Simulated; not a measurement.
# Ta2Pd2S2, r2SCAN: a self-consistent calculation at fixed positions

Program: an electronic-structure code (development build), plane waves with its own PAW datasets. The cell is a known structure type with other elements put in, then strained and with its atoms displaced. It was generated, and needn't be a real material.

## Input

Lengths are in Å, energies in eV and positions fractional. Keys for the starting density, mixing and convergence are left out.

```yaml
crystal:
  lattice:
    - [2.786753, 3.395721, -0.090161]
    - [2.997453, -3.568012, 0.064747]
    - [0.02525, 0.12585, -5.845095]
  atoms:
    - { symbol: Ta, position: [0.377068, 0.631471, 0.746886] }
    - { symbol: Ta, position: [0.624955, 0.364387, 0.240192] }
    - { symbol: Pd, position: [0.003665, 0.98141, 0.997185] }
    - { symbol: Pd, position: [0.0115, 0.955991, 0.49061] }
    - { symbol: S, position: [0.799981, 0.207189, 0.750886] }
    - { symbol: S, position: [0.24355, 0.809781, 0.246619] }
kpoints:
  mp_grid: { grid: [4, 4, 3], shift: [0.5, 0.5, 0.0] }
magnetization:
  spin_polarized: false
scf:
  occupations: { method: fermi_dirac }
  lower_state_search: "off"
hamiltonian:
  pseudopotentials: { kind: paw }
  xc: r2scan
basis:
  ecutwfc: 500
```

## Result

- Free energy: -35667.3483 eV per cell, -5944.5581 eV per atom (its zero depends on the PAW datasets)
- Energy extrapolated to zero smearing: -35667.2770 eV per cell
- Valence electrons: 74
- k-points at the start of the run: 24
- Spin: not polarised

Electrons near each atom are the smooth valence density's integral over a sphere (radii in Å: Ta 1.40, Pd 1.40, S 1.32). The spheres may overlap, only waves up to 11 Å⁻¹ are summed, and the values aren't ionic charges.

| Atom | Electrons |
|---|---|
| Ta 1 | 10.67 |
| Ta 2 | 10.66 |
| Pd 3 | 17.85 |
| Pd 4 | 18.04 |
| S 5 | 5.73 |
| S 6 | 6.34 |

Long-wave Fourier components of the smooth valence density, as its integral over the cell times exp(-iG·r), in electrons:

| h k l | d, Å | Re | Im |
|---|---|---|---|
| 0 0 1 | 5.841 | 0.59 | -0.65 |
| 0 1 0 | 4.580 | 19.0 | 5.47 |
| 1 0 0 | 4.316 | 17.3 | -1.51 |
| 0 1 -1 | 3.641 | 5.33 | -1.46 |
| 0 1 1 | 3.568 | -4.70 | -3.52 |
| 1 0 1 | 3.531 | 4.12 | 1.37 |
| 1 -1 0 | 3.475 | 18.8 | -5.80 |
| 1 0 -1 | 3.414 | -4.34 | 0.71 |
| 1 -1 1 | 3.046 | -15.0 | 1.81 |
| 1 -1 -1 | 2.930 | 15.3 | 1.90 |
| 0 0 2 | 2.920 | 5.60 | 0.67 |
| 1 1 0 | 2.888 | 39.4 | 2.54 |
| 1 1 1 | 2.600 | 0.71 | -1.38 |
| 1 1 -1 | 2.578 | 0.23 | -0.81 |

This state isn't known to be the ground state.
